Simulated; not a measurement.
# Zn4Ca4Sb4, PBE: a self-consistent calculation at fixed positions

Program: an electronic-structure code (development build), plane waves with its own PAW datasets. The cell is disordered. It was generated, and needn't be a real material.

## Input

Lengths are in Å, energies in eV and positions fractional. Keys for the starting density, mixing and convergence are left out.

```yaml
crystal:
  lattice:
    - [6.081884, -1.37603, 0.606928]
    - [-0.122065, 7.579671, -0.427703]
    - [-0.023825, -0.178541, 6.251485]
  atoms:
    - { symbol: Zn, position: [0.23117, 0.994897, 0.703032] }
    - { symbol: Zn, position: [0.868991, 0.521843, 0.260389] }
    - { symbol: Zn, position: [0.672123, 0.17726, 0.710354] }
    - { symbol: Zn, position: [0.285928, 0.654392, 0.295525] }
    - { symbol: Ca, position: [0.002233, 0.625205, 0.816444] }
    - { symbol: Ca, position: [0.551472, 0.832258, 0.925244] }
    - { symbol: Ca, position: [0.108709, 0.296975, 0.478391] }
    - { symbol: Ca, position: [0.723777, 0.853148, 0.415133] }
    - { symbol: Sb, position: [0.569414, 0.48408, 0.605828] }
    - { symbol: Sb, position: [0.426548, 0.396911, 0.031743] }
    - { symbol: Sb, position: [0.596715, 0.190086, 0.293733] }
    - { symbol: Sb, position: [0.1868, 0.965578, 0.199888] }
kpoints:
  mp_grid: { grid: [3, 3, 3], shift: [0.0, 0.5, 0.0] }
magnetization:
  spin_polarized: false
scf:
  occupations: { method: fermi_dirac }
  lower_state_search: "off"
hamiltonian:
  pseudopotentials: { kind: paw }
  xc: pbe
basis:
  ecutwfc: 420
```

## Result

- Free energy: -46481.2161 eV per cell, -3873.4347 eV per atom (its zero depends on the PAW datasets)
- Energy extrapolated to zero smearing: -46481.0847 eV per cell
- Valence electrons: 148
- k-points at the start of the run: 14
- Spin: not polarised

Electrons near each atom are the smooth valence density's integral over a sphere (radii in Å: Zn 1.40, Ca 1.40, Sb 1.40). The spheres may overlap, only waves up to 11 Å⁻¹ are summed, and the values aren't ionic charges.

| Atom | Electrons |
|---|---|
| Zn 1 | 11.05 |
| Zn 2 | 11.32 |
| Zn 3 | 11.28 |
| Zn 4 | 11.34 |
| Ca 5 | 8.46 |
| Ca 6 | 8.57 |
| Ca 7 | 8.56 |
| Ca 8 | 8.57 |
| Sb 9 | 13.33 |
| Sb 10 | 13.16 |
| Sb 11 | 13.30 |
| Sb 12 | 13.20 |

Long-wave Fourier components of the smooth valence density, as its integral over the cell times exp(-iG·r), in electrons:

| h k l | d, Å | Re | Im |
|---|---|---|---|
| 0 1 0 | 7.356 | -6.37 | -5.60 |
| 0 0 1 | 6.211 | -11.3 | -13.7 |
| 1 0 0 | 6.061 | -22.2 | -3.15 |
| 1 -1 0 | 5.329 | -6.81 | -23.9 |
| 0 1 -1 | 4.900 | -3.35 | 3.39 |
| 0 1 1 | 4.604 | 3.66 | 11.4 |
| 1 0 1 | 4.527 | -11.7 | -14.9 |
| 1 -1 1 | 4.302 | 0.79 | 1.43 |
| 1 1 0 | 4.218 | 11.0 | 3.24 |
| 1 0 -1 | 4.171 | 2.15 | -5.85 |
| 1 -1 -1 | 3.828 | 0.35 | -10.1 |
| 0 2 0 | 3.678 | 13.6 | 0.07 |
| 1 -2 0 | 3.532 | 1.50 | -4.08 |
| 1 1 1 | 3.524 | 1.62 | 5.52 |

This state isn't known to be the ground state.
